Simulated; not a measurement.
# LuSe2Na, PBE: a self-consistent calculation at fixed positions

Program: an electronic-structure code (development build), plane waves with its own PAW datasets. The cell is a known structure type with other elements put in, then strained and with its atoms displaced. It was generated, and needn't be a real material.

## Input

Lengths are in Å, energies in eV and positions fractional. Keys for the starting density, mixing and convergence are left out.

```yaml
crystal:
  lattice:
    - [2.084494, 3.521813, -0.048039]
    - [-1.995465, 3.470412, -0.023392]
    - [-0.071325, -2.400425, 7.050231]
  atoms:
    - { symbol: Lu, position: [0.017732, 0.007941, 0.973768] }
    - { symbol: Se, position: [0.295008, 0.134959, 0.772436] }
    - { symbol: Se, position: [0.674856, 0.806814, 0.217722] }
    - { symbol: Na, position: [0.543139, 0.438217, 0.493606] }
kpoints:
  mp_grid: { grid: [5, 5, 3], shift: [0.5, 0.0, 0.5] }
magnetization:
  spin_polarized: false
scf:
  occupations: { method: fermi_dirac }
  lower_state_search: "off"
hamiltonian:
  pseudopotentials: { kind: paw }
  xc: pbe
basis:
  ecutwfc: 420
```

## Result

- Free energy: -27162.6496 eV per cell, -6790.6624 eV per atom (its zero depends on the PAW datasets)
- Energy extrapolated to zero smearing: -27162.6496 eV per cell
- Valence electrons: 66
- k-points at the start of the run: 38
- Spin: not polarised

Electrons near each atom are the smooth valence density's integral over a sphere (radii in Å: Lu 1.40, Se 1.40, Na 1.40). The spheres may overlap, only waves up to 11 Å⁻¹ are summed, and the values aren't ionic charges.

| Atom | Electrons |
|---|---|
| Lu 1 | 22.97 |
| Se 2 | 15.27 |
| Se 3 | 15.11 |
| Na 4 | 8.26 |

Long-wave Fourier components of the smooth valence density, as its integral over the cell times exp(-iG·r), in electrons:

| h k l | d, Å | Re | Im |
|---|---|---|---|
| 0 0 1 | 7.025 | 19.4 | 3.50 |
| 0 0 2 | 3.513 | 2.02 | 5.20 |
| 1 0 0 | 3.501 | 2.84 | -1.05 |
| 1 1 -1 | 3.459 | 2.88 | -8.39 |
| 0 1 0 | 3.438 | 24.0 | -1.36 |
| 1 0 -1 | 3.395 | 1.13 | -8.66 |
| 0 1 -1 | 3.309 | 6.77 | -4.20 |
| 1 1 0 | 3.297 | 2.63 | -8.44 |
| 1 1 -2 | 2.939 | 39.9 | -3.68 |
| 1 0 1 | 2.924 | 41.4 | 1.69 |
| 0 1 1 | 2.907 | 42.3 | 8.94 |
| 1 0 -2 | 2.748 | 9.36 | -4.73 |
| 0 1 -2 | 2.686 | -6.67 | -9.77 |
| 1 1 1 | 2.664 | 9.55 | -1.06 |

This state isn't known to be the ground state.
